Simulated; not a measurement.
# SMo2Ge2, r2SCAN: a self-consistent calculation at fixed positions

Program: an electronic-structure code (development build), plane waves with its own PAW datasets. The cell is a known structure type with other elements put in, then strained and with its atoms displaced. It was generated, and needn't be a real material.

## Input

Lengths are in Å, energies in eV and positions fractional. Keys for the starting density, mixing and convergence are left out.

```yaml
crystal:
  lattice:
    - [-0.018699, -0.007, 3.662135]
    - [4.064499, -2.658591, 1.815289]
    - [4.063138, 2.627421, -1.856862]
  atoms:
    - { symbol: S, position: [0.952965, 0.984826, 0.998061] }
    - { symbol: Mo, position: [0.520185, 0.67275, 0.712665] }
    - { symbol: Mo, position: [0.458781, 0.335919, 0.299999] }
    - { symbol: Ge, position: [0.808448, 0.764166, 0.301556] }
    - { symbol: Ge, position: [0.209984, 0.361062, 0.649072] }
kpoints:
  mp_grid: { grid: [6, 4, 4], shift: [0.5, 0.0, 0.5] }
magnetization:
  spin_polarized: false
scf:
  occupations: { method: gaussian, width: 0.0458 }
  lower_state_search: "off"
hamiltonian:
  pseudopotentials: { kind: paw }
  xc: r2scan
basis:
  ecutwfc: 500
```

## Result

- Free energy: -19439.1650 eV per cell, -3887.8330 eV per atom (its zero depends on the PAW datasets)
- Energy extrapolated to zero smearing: -19439.1617 eV per cell
- Valence electrons: 62
- k-points at the start of the run: 48
- Spin: not polarised

Electrons near each atom are the smooth valence density's integral over a sphere (radii in Å: S 1.32, Mo 1.40, Ge 1.40). The spheres may overlap, only waves up to 11 Å⁻¹ are summed, and the values aren't ionic charges.

| Atom | Electrons |
|---|---|
| S 1 | 5.61 |
| Mo 2 | 12.74 |
| Mo 3 | 12.63 |
| Ge 4 | 14.10 |
| Ge 5 | 14.17 |

Long-wave Fourier components of the smooth valence density, as its integral over the cell times exp(-iG·r), in electrons:

| h k l | d, Å | Re | Im |
|---|---|---|---|
| 0 1 0 | 4.443 | -12.7 | 3.29 |
| 0 0 1 | 4.412 | -12.2 | -1.34 |
| 0 1 1 | 4.064 | 11.2 | -3.92 |
| 1 0 -1 | 3.352 | -9.11 | 6.03 |
| 1 1 0 | 3.326 | -10.2 | 10.3 |
| 1 1 -1 | 3.014 | -5.68 | -5.39 |
| 1 0 0 | 3.003 | -6.69 | -0.65 |
| 0 1 -1 | 2.639 | 4.19 | 7.01 |
| 1 -1 -1 | 2.430 | 10.4 | 1.58 |
| 1 0 -2 | 2.426 | 19.8 | -2.01 |
| 0 2 1 | 2.418 | 11.2 | 0.56 |
| 1 2 0 | 2.416 | 12.6 | -2.86 |
| 0 1 2 | 2.403 | 1.58 | -0.05 |
| 1 1 1 | 2.401 | 18.6 | -1.66 |

This state isn't known to be the ground state.
